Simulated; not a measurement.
# Zr2S4, a composed functional: a self-consistent calculation at fixed positions

Program: an electronic-structure code (development build), plane waves with its own PAW datasets. The cell is disordered. It was generated, and needn't be a real material.

## Input

Lengths are in Å, energies in eV and positions fractional. Keys for the starting density, mixing and convergence are left out.

```yaml
crystal:
  lattice:
    - [5.256203, 0.33748, -0.244054]
    - [0.118491, 4.564732, -0.099982]
    - [0.130709, 0.461911, 5.275775]
  atoms:
    - { symbol: Zr, position: [0.167038, 0.759233, 0.278596] }
    - { symbol: Zr, position: [0.671859, 0.795727, 0.640592] }
    - { symbol: S, position: [0.445546, 0.336634, 0.995165] }
    - { symbol: S, position: [0.656395, 0.868283, 0.129043] }
    - { symbol: S, position: [0.016813, 0.211948, 0.884727] }
    - { symbol: S, position: [0.832858, 0.293244, 0.311078] }
kpoints:
  mp_grid: { grid: [4, 4, 4], shift: [0.5, 0.0, 0.5] }
magnetization:
  spin_polarized: false
scf:
  occupations: { method: fermi_dirac }
  lower_state_search: "off"
hamiltonian:
  pseudopotentials: { kind: paw }
  xc:
    exchange: { pbe: { weight: 1.0, kappa: 0.581, mu: 0.1351 } }
    correlation: lyp
basis:
  ecutwfc: 420
```

## Result

- Free energy: -11790.0417 eV per cell, -1965.0070 eV per atom (its zero depends on the PAW datasets)
- Energy extrapolated to zero smearing: -11789.9445 eV per cell
- Valence electrons: 48
- k-points at the start of the run: 32
- Spin: not polarised

Electrons near each atom are the smooth valence density's integral over a sphere (radii in Å: Zr 1.40, S 1.32). The spheres may overlap, only waves up to 11 Å⁻¹ are summed, and the values aren't ionic charges.

| Atom | Electrons |
|---|---|
| Zr 1 | 9.85 |
| Zr 2 | 9.84 |
| S 3 | 5.24 |
| S 4 | 5.50 |
| S 5 | 5.18 |
| S 6 | 5.30 |

Long-wave Fourier components of the smooth valence density, as its integral over the cell times exp(-iG·r), in electrons:

| h k l | d, Å | Re | Im |
|---|---|---|---|
| 0 0 1 | 5.285 | 1.93 | -6.30 |
| 1 0 0 | 5.250 | 0.29 | 5.85 |
| 0 1 0 | 4.538 | 3.39 | 8.00 |
| 1 0 -1 | 3.766 | 4.72 | 0.61 |
| 1 0 1 | 3.684 | -6.97 | -7.64 |
| 1 1 0 | 3.601 | -0.38 | -0.28 |
| 0 1 1 | 3.564 | 2.15 | -7.01 |
| 0 1 -1 | 3.333 | -3.17 | -8.07 |
| 1 -1 0 | 3.287 | 0.42 | 5.60 |
| 1 1 1 | 3.031 | 4.79 | -7.27 |
| 1 1 -1 | 2.924 | -2.54 | 10.6 |
| 1 -1 -1 | 2.873 | 7.28 | -10.3 |
| 1 -1 1 | 2.715 | -3.12 | 8.86 |
| 0 0 2 | 2.642 | -4.93 | -1.57 |

This state isn't known to be the ground state.
